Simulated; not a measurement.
# Al2CuS4, PBE: a self-consistent calculation at fixed positions

Program: an electronic-structure code (development build), plane waves with its own PAW datasets. The cell is a known structure type with other elements put in, at an estimated volume. It was generated, and needn't be a real material.

## Input

Lengths are in Å, energies in eV and positions fractional. Keys for the starting density, mixing and convergence are left out.

```yaml
crystal:
  lattice:
    - [0.0, 5.291242, 0.0]
    - [5.291242, 0.0, 0.0]
    - [2.645621, 2.645621, -4.946077]
  atoms:
    - { symbol: Al, position: [0.5, 0.5, 0.0] }
    - { symbol: Cu, position: [0.0, 0.0, 0.0] }
    - { symbol: Al, position: [0.75, 0.25, 0.5] }
    - { symbol: S, position: [0.397, 0.417, 0.726] }
    - { symbol: S, position: [0.583, 0.123, 0.274] }
    - { symbol: S, position: [0.877, 0.857, 0.726] }
    - { symbol: S, position: [0.143, 0.603, 0.274] }
kpoints:
  mp_grid: { grid: [4, 4, 4], shift: [0.0, 0.0, 0.5] }
magnetization:
  spin_polarized: false
scf:
  occupations: { method: fermi_dirac }
  lower_state_search: "off"
hamiltonian:
  pseudopotentials: { kind: paw }
  xc: pbe
basis:
  ecutwfc: 420
```

## Result

- Free energy: -11313.3868 eV per cell, -1616.1981 eV per atom (its zero depends on the PAW datasets)
- Energy extrapolated to zero smearing: -11313.2877 eV per cell
- Valence electrons: 49
- k-points at the start of the run: 12
- Spin: not polarised

Electrons near each atom are the smooth valence density's integral over a sphere (radii in Å: Al 1.40, Cu 1.40, S 1.32). The spheres may overlap, only waves up to 11 Å⁻¹ are summed, and the values aren't ionic charges.

| Atom | Electrons |
|---|---|
| Al 1 | 2.82 |
| Cu 2 | 18.33 |
| Al 3 | 2.56 |
| S 4 | 5.46 |
| S 5 | 5.46 |
| S 6 | 5.46 |
| S 7 | 5.46 |

Long-wave Fourier components of the smooth valence density, as its integral over the cell times exp(-iG·r), in electrons:

| h k l | d, Å | Re | Im |
|---|---|---|---|
| 0 0 1 | 4.946 | 14.3 | 0.00 |
| 0 1 0 | 4.666 | 13.9 | -0.58 |
| 0 1 1 | 4.666 | 13.9 | 0.58 |
| 1 0 0 | 4.666 | 13.9 | 0.58 |
| 1 0 1 | 4.666 | 13.9 | -0.58 |
| 1 1 1 | 3.741 | 15.9 | 0.00 |
| 1 -1 0 | 3.741 | 15.9 | 0.00 |
| 1 1 0 | 2.984 | 15.4 | 10.3 |
| 1 -1 1 | 2.984 | 15.4 | 10.3 |
| 1 -1 -1 | 2.984 | 15.4 | -10.3 |
| 1 1 2 | 2.984 | 15.4 | -10.3 |
| 0 1 2 | 2.799 | 14.7 | -0.55 |
| 0 1 -1 | 2.799 | 14.7 | 0.55 |
| 1 0 2 | 2.799 | 14.7 | 0.55 |

This state isn't known to be the ground state.
